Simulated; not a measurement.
# SnHgK2Se4, BLYP: a self-consistent calculation at fixed positions

Program: an electronic-structure code (development build), plane waves with its own PAW datasets. The cell is strained, with displaced atoms. It was generated, and needn't be a real material.

## Input

Lengths are in Å, energies in eV and positions fractional. Keys for the starting density, mixing and convergence are left out.

```yaml
crystal:
  lattice:
    - [-4.134432, 3.986147, 3.405846]
    - [4.126179, -3.966129, 3.373025]
    - [3.975546, 3.807243, -3.382606]
  atoms:
    - { symbol: Sn, position: [0.506397, 0.512889, 0.010772] }
    - { symbol: Hg, position: [0.000642, 0.986538, 0.993537] }
    - { symbol: K, position: [0.493495, 0.005877, 0.507948] }
    - { symbol: K, position: [0.006518, 0.509738, 0.505335] }
    - { symbol: Se, position: [0.568681, 0.558555, 0.656347] }
    - { symbol: Se, position: [0.430405, 0.084773, 0.998091] }
    - { symbol: Se, position: [0.902927, 0.905813, 0.344262] }
    - { symbol: Se, position: [0.110338, 0.442925, 0.001828] }
kpoints:
  mp_grid: { grid: [4, 4, 3], shift: [0.5, 0.0, 0.0] }
magnetization:
  spin_polarized: false
scf:
  occupations: { method: fermi_dirac }
  lower_state_search: "off"
hamiltonian:
  pseudopotentials: { kind: paw }
  xc: blyp
basis:
  ecutwfc: 420
```

## Result

- Free energy: -44893.9113 eV per cell, -5611.7389 eV per atom (its zero depends on the PAW datasets)
- Energy extrapolated to zero smearing: -44893.9113 eV per cell
- Valence electrons: 116
- k-points at the start of the run: 24
- Spin: not polarised

Electrons near each atom are the smooth valence density's integral over a sphere (radii in Å: Sn 1.40, Hg 1.40, K 1.40, Se 1.40). The spheres may overlap, only waves up to 11 Å⁻¹ are summed, and the values aren't ionic charges.

| Atom | Electrons |
|---|---|
| Sn 1 | 12.47 |
| Hg 2 | 18.68 |
| K 3 | 7.84 |
| K 4 | 7.84 |
| Se 5 | 15.13 |
| Se 6 | 15.08 |
| Se 7 | 15.16 |
| Se 8 | 15.12 |

Long-wave Fourier components of the smooth valence density, as its integral over the cell times exp(-iG·r), in electrons:

| h k l | d, Å | Re | Im |
|---|---|---|---|
| 1 -1 0 | 5.729 | 27.5 | -1.81 |
| 0 0 1 | 5.504 | 26.6 | 0.57 |
| 1 0 -1 | 5.203 | 2.57 | -2.60 |
| 0 1 0 | 5.192 | 3.12 | 3.31 |
| 1 0 0 | 5.128 | 2.47 | -1.20 |
| 0 1 -1 | 5.099 | 2.99 | 1.62 |
| 1 -1 -1 | 4.048 | 8.46 | 1.14 |
| 1 -1 1 | 3.894 | 10.6 | -0.02 |
| 1 1 -1 | 3.389 | -12.4 | 0.24 |
| 2 -1 -1 | 3.222 | 7.85 | 28.7 |
| 1 -2 0 | 3.209 | 4.24 | -35.8 |
| 2 -1 0 | 3.164 | 7.51 | 33.9 |
| 1 -2 1 | 3.147 | 3.88 | -36.0 |
| 0 1 1 | 3.135 | 6.17 | -28.9 |

This state isn't known to be the ground state.
